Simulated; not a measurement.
# Ag2Cd4Ga2S8, PBE: a self-consistent calculation at fixed positions

Program: an electronic-structure code (development build), plane waves with its own PAW datasets. The cell is disordered. It was generated, and needn't be a real material.

## Input

Lengths are in Å, energies in eV and positions fractional. Keys for the starting density, mixing and convergence are left out.

```yaml
crystal:
  lattice:
    - [7.168478, 0.328313, -0.427691]
    - [0.017707, 7.670663, -0.1466]
    - [-0.604892, 1.035713, 7.339465]
  atoms:
    - { symbol: Ag, position: [0.958239, 0.681927, 0.806274] }
    - { symbol: Ag, position: [0.685107, 0.358132, 0.760025] }
    - { symbol: Cd, position: [0.47459, 0.479207, 0.086017] }
    - { symbol: Cd, position: [0.122372, 0.200785, 0.827778] }
    - { symbol: Cd, position: [0.851347, 0.499091, 0.386192] }
    - { symbol: Cd, position: [0.386753, 0.146309, 0.514723] }
    - { symbol: Ga, position: [0.602024, 0.785923, 0.516709] }
    - { symbol: Ga, position: [0.60204, 0.976812, 0.909247] }
    - { symbol: S, position: [0.127151, 0.321211, 0.192905] }
    - { symbol: S, position: [0.33279, 0.596611, 0.691112] }
    - { symbol: S, position: [0.921812, 0.829787, 0.155335] }
    - { symbol: S, position: [0.781481, 0.192542, 0.154337] }
    - { symbol: S, position: [0.227123, 0.622589, 0.324888] }
    - { symbol: S, position: [0.80009, 0.100475, 0.519854] }
    - { symbol: S, position: [0.095822, 0.885664, 0.488155] }
    - { symbol: S, position: [0.268596, 0.846591, 0.021941] }
kpoints:
  mp_grid: { grid: [3, 3, 3], shift: [0.5, 0.5, 0.0] }
magnetization:
  spin_polarized: false
scf:
  occupations: { method: fermi_dirac }
  lower_state_search: "off"
hamiltonian:
  pseudopotentials: { kind: paw }
  xc: pbe
basis:
  ecutwfc: 420
```

## Result

- Free energy: -62975.2822 eV per cell, -3935.9551 eV per atom (its zero depends on the PAW datasets)
- Energy extrapolated to zero smearing: -62975.1229 eV per cell
- Valence electrons: 192
- k-points at the start of the run: 14
- Spin: not polarised

Electrons near each atom are the smooth valence density's integral over a sphere (radii in Å: Ag 1.40, Cd 1.40, Ga 1.40, S 1.32). The spheres may overlap, only waves up to 11 Å⁻¹ are summed, and the values aren't ionic charges.

| Atom | Electrons |
|---|---|
| Ag 1 | 17.78 |
| Ag 2 | 17.82 |
| Cd 3 | 18.50 |
| Cd 4 | 18.48 |
| Cd 5 | 18.51 |
| Cd 6 | 18.52 |
| Ga 7 | 11.56 |
| Ga 8 | 11.54 |
| S 9 | 5.02 |
| S 10 | 5.00 |
| S 11 | 4.98 |
| S 12 | 4.98 |
| S 13 | 4.97 |
| S 14 | 5.01 |
| S 15 | 4.97 |
| S 16 | 5.00 |

Long-wave Fourier components of the smooth valence density, as the integral over the cell of the density times exp(-iG·r), in electrons:

| h k l | d, Å | Re | Im |
|---|---|---|---|
| 0 1 0 | 7.600 | -18.6 | -12.8 |
| 0 0 1 | 7.310 | -4.17 | 24.4 |
| 1 0 0 | 7.109 | -4.44 | 13.0 |
| 0 1 1 | 5.641 | 2.63 | 11.7 |
| 1 0 -1 | 5.497 | 5.01 | -10.6 |
| 1 1 0 | 5.372 | -12.4 | -4.91 |
| 1 -1 0 | 5.028 | 2.62 | -25.3 |
| 0 1 -1 | 4.960 | -14.3 | -14.5 |
| 1 0 1 | 4.772 | -1.52 | -1.24 |
| 1 -1 -1 | 4.553 | 3.60 | 18.6 |
| 1 1 -1 | 4.362 | 24.5 | 21.6 |
| 1 1 1 | 4.297 | 25.4 | 4.82 |
| 1 -1 1 | 3.827 | 22.5 | 15.6 |
| 0 2 0 | 3.800 | -3.51 | -8.96 |

This state isn't known to be the ground state.
